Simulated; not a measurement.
# KCr3Sn4, r2SCAN with spin-orbit coupling: a self-consistent calculation at fixed positions

Program: an electronic-structure code (development build), plane waves with its own PAW datasets. The cell is a crystal's, with a point defect. It was generated, and needn't be a real material.

## Input

Lengths are in Å, energies in eV and positions fractional. Keys for the starting density, mixing and convergence are left out.

```yaml
crystal:
  lattice:
    - [5.498231, -0.011904, -0.004161]
    - [-0.011904, 5.544851, -0.010853]
    - [-0.004161, -0.010853, 5.53475]
  atoms:
    - { symbol: K, position: [0.109006, 0.133602, 0.127977] }
    - { symbol: Cr, position: [0.396253, 0.855424, 0.641305] }
    - { symbol: Cr, position: [0.642093, 0.384536, 0.831754] }
    - { symbol: Cr, position: [0.842991, 0.655684, 0.34959] }
    - { symbol: Sn, position: [0.825666, 0.866983, 0.861258] }
    - { symbol: Sn, position: [0.66109, 0.135261, 0.337458] }
    - { symbol: Sn, position: [0.305618, 0.666513, 0.167622] }
    - { symbol: Sn, position: [0.097625, 0.307649, 0.662798] }
kpoints:
  mp_grid: { grid: [4, 3, 3], shift: [0.0, 0.0, 0.5] }
magnetization:
  noncollinear: true
  spin_orbit: true
scf:
  occupations: { method: fermi_dirac }
hamiltonian:
  pseudopotentials: { kind: paw_fr }
  xc: r2scan
basis:
  ecutwfc: 500
```

## Result

- Free energy: -35790.8651 eV per cell, -4473.8581 eV per atom (its zero depends on the PAW datasets)
- Energy extrapolated to zero smearing: -35790.6696 eV per cell
- Valence electrons: 107
- k-points at the start of the run: 19
- Spin: spinor wavefunctions, with every site's spin moment under 0.01 μB

Electrons near each atom are the smooth valence density's integral over a sphere (radii in Å: K 1.40, Cr 1.40, Sn 1.40). The spheres may overlap, only waves up to 11 Å⁻¹ are summed, and the values aren't ionic charges.

| Atom | Electrons |
|---|---|
| K 1 | 8.28 |
| Cr 2 | 13.01 |
| Cr 3 | 12.95 |
| Cr 4 | 13.00 |
| Sn 5 | 12.35 |
| Sn 6 | 12.32 |
| Sn 7 | 12.27 |
| Sn 8 | 12.29 |

Long-wave Fourier components of the smooth valence density, as its integral over the cell times exp(-iG·r), in electrons:

| h k l | d, Å | Re | Im |
|---|---|---|---|
| 0 1 0 | 5.545 | 1.96 | 5.35 |
| 0 0 1 | 5.535 | -2.70 | 3.78 |
| 1 0 0 | 5.498 | -0.29 | 10.3 |
| 0 1 -1 | 3.925 | -8.67 | -0.62 |
| 1 -1 0 | 3.913 | -4.89 | 4.16 |
| 0 1 1 | 3.909 | 5.45 | 1.11 |
| 1 0 -1 | 3.904 | 2.26 | 3.13 |
| 1 0 1 | 3.898 | 1.21 | -3.19 |
| 1 1 0 | 3.896 | 0.87 | -4.01 |
| 1 -1 1 | 3.197 | 11.0 | 4.83 |
| 1 -1 -1 | 3.192 | 15.1 | -6.57 |
| 1 1 -1 | 3.192 | 3.89 | 7.76 |
| 1 1 1 | 3.180 | 26.7 | 3.98 |
| 0 2 0 | 2.772 | -16.1 | 3.03 |

A later search on this cell and these settings reached a lower state, so the state above isn't the ground state.
